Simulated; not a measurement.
# KH, PBE: a self-consistent calculation at fixed positions

Program: an electronic-structure code (development build), plane waves with its own PAW datasets. The cell is a known structure type with other elements put in, at an estimated volume. It was generated, and needn't be a real material.

## Input

Lengths are in Å, energies in eV and positions fractional. Keys for the starting density, mixing and convergence are left out.

```yaml
crystal:
  lattice:
    - [0.0, 3.032876, 3.032876]
    - [3.032876, 0.0, 3.032876]
    - [3.032876, 3.032876, 0.0]
  atoms:
    - { symbol: K, position: [0.0, 0.0, 0.0] }
    - { symbol: H, position: [0.5, 0.5, 0.5] }
kpoints:
  mp_grid: { grid: [5, 5, 5], shift: [0.0, 0.0, 0.0] }
magnetization:
  spin_polarized: false
scf:
  occupations: { method: fermi_dirac }
  lower_state_search: "off"
hamiltonian:
  pseudopotentials: { kind: paw }
  xc: pbe
basis:
  ecutwfc: 420
```

## Result

- Free energy: -1553.9950 eV per cell, -776.9975 eV per atom (its zero depends on the PAW datasets)
- Energy extrapolated to zero smearing: -1553.9950 eV per cell
- Valence electrons: 10
- k-points at the start of the run: 10
- Spin: not polarised

Electrons near each atom are the smooth valence density's integral over a sphere (radii in Å: K 1.40, H 0.66). The spheres may overlap, only waves up to 11 Å⁻¹ are summed, and the values aren't ionic charges.

| Atom | Electrons |
|---|---|
| K 1 | 7.80 |
| H 2 | 0.58 |

Long-wave Fourier components of the smooth valence density, as its integral over the cell times exp(-iG·r), in electrons:

| h k l | d, Å | Re | Im |
|---|---|---|---|
| 0 0 1 | 3.502 | 4.77 | 0.00 |
| 0 1 0 | 3.502 | 4.77 | 0.00 |
| 1 0 0 | 3.502 | 4.77 | 0.00 |
| 1 1 1 | 3.502 | 4.77 | 0.00 |
| 0 1 1 | 3.033 | 5.96 | 0.00 |
| 1 0 1 | 3.033 | 5.96 | 0.00 |
| 1 1 0 | 3.033 | 5.96 | 0.00 |
| 0 1 -1 | 2.145 | 3.82 | 0.00 |
| 1 0 -1 | 2.145 | 3.82 | 0.00 |
| 1 1 2 | 2.145 | 3.82 | 0.00 |
| 1 2 1 | 2.145 | 3.82 | 0.00 |
| 1 -1 0 | 2.145 | 3.82 | 0.00 |
| 2 1 1 | 2.145 | 3.82 | 0.00 |
| 0 1 2 | 1.829 | 2.11 | 0.00 |

This state isn't known to be the ground state.
